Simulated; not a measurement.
# Fe2O4H2, HSE06: a self-consistent calculation at fixed positions

Program: an electronic-structure code (development build), plane waves with its own PAW datasets. The cell matches entry 9017382 of the Crystallography Open Database, at 1.005 times its volume per atom.

## Input

Lengths are in Å, energies in eV and positions fractional. Keys for the starting density, mixing and convergence are left out.

```yaml
crystal:
  lattice:
    - [1.53758414, 6.275547, 0.0]
    - [1.53758414, -6.275547, 0.0]
    - [0.0, 0.0, -3.88252517]
  atoms:
    - { symbol: Fe, position: [0.686, 0.314, 0.75] }
    - { symbol: Fe, position: [0.314, 0.686, 0.25] }
    - { symbol: O, position: [0.2852, 0.7148, 0.7074] }
    - { symbol: O, position: [0.7148, 0.2852, 0.2074] }
    - { symbol: O, position: [0.0738, 0.9262, 0.7098] }
    - { symbol: O, position: [0.9262, 0.0738, 0.2098] }
    - { symbol: H, position: [0.0186, 0.9814, 0.615] }
    - { symbol: H, position: [0.9814, 0.0186, 0.115] }
kpoints:
  mp_grid: { grid: [4, 4, 3], shift: [0, 0, 0] }
magnetization:
  spin_polarized: false
scf:
  occupations: { method: fermi_dirac }
hamiltonian:
  pseudopotentials: { kind: paw }
  xc: hse06
basis:
  ecutwfc: 420
```

## Result

The hybrid ran on the mesh above. Its free energy and density were then corrected to a 6×6×5 mesh, by adding the change that a PBE run showed between the two meshes.

- Free energy: -11251.6484 eV per cell, -1406.4560 eV per atom (its zero depends on the PAW datasets)
- Valence electrons: 58
- k-points at the start of the run: 14
- Spin: not polarised

Electrons near each atom are the smooth valence density's integral over a sphere (radii in Å: Fe 1.40, O 0.95, H 0.66). The spheres may overlap, only waves up to 11 Å⁻¹ are summed, and the values aren't ionic charges.

| Atom | Electrons |
|---|---|
| Fe 1 | 16.18 |
| Fe 2 | 16.18 |
| O 3 | 5.73 |
| O 4 | 5.73 |
| O 5 | 6.02 |
| O 6 | 6.02 |
| H 7 | 1.68 |
| H 8 | 1.68 |

Long-wave Fourier components of the smooth valence density, as its integral over the cell times exp(-iG·r), in electrons:

| h k l | d, Å | Re | Im |
|---|---|---|---|
| 1 -1 0 | 6.276 | -21.8 | 0.00 |
| 1 -1 1 | 3.302 | 20.7 | 1.04 |
| 1 -1 -1 | 3.302 | -20.7 | 1.04 |
| 2 -2 0 | 3.138 | 3.29 | 0.00 |
| 0 1 0 | 2.987 | -1.55 | 0.00 |
| 1 0 0 | 2.987 | -1.55 | 0.00 |
| 1 -2 0 | 2.478 | 25.6 | 0.00 |
| 2 -1 0 | 2.478 | 25.6 | 0.00 |
| 2 -2 1 | 2.440 | -6.64 | 3.72 |
| 2 -2 -1 | 2.440 | 6.64 | 3.72 |
| 0 1 1 | 2.367 | 7.62 | -2.89 |
| 0 1 -1 | 2.367 | -7.62 | -2.89 |
| 1 0 1 | 2.367 | -7.62 | 2.89 |
| 1 0 -1 | 2.367 | 7.62 | 2.89 |

This state isn't known to be the ground state.
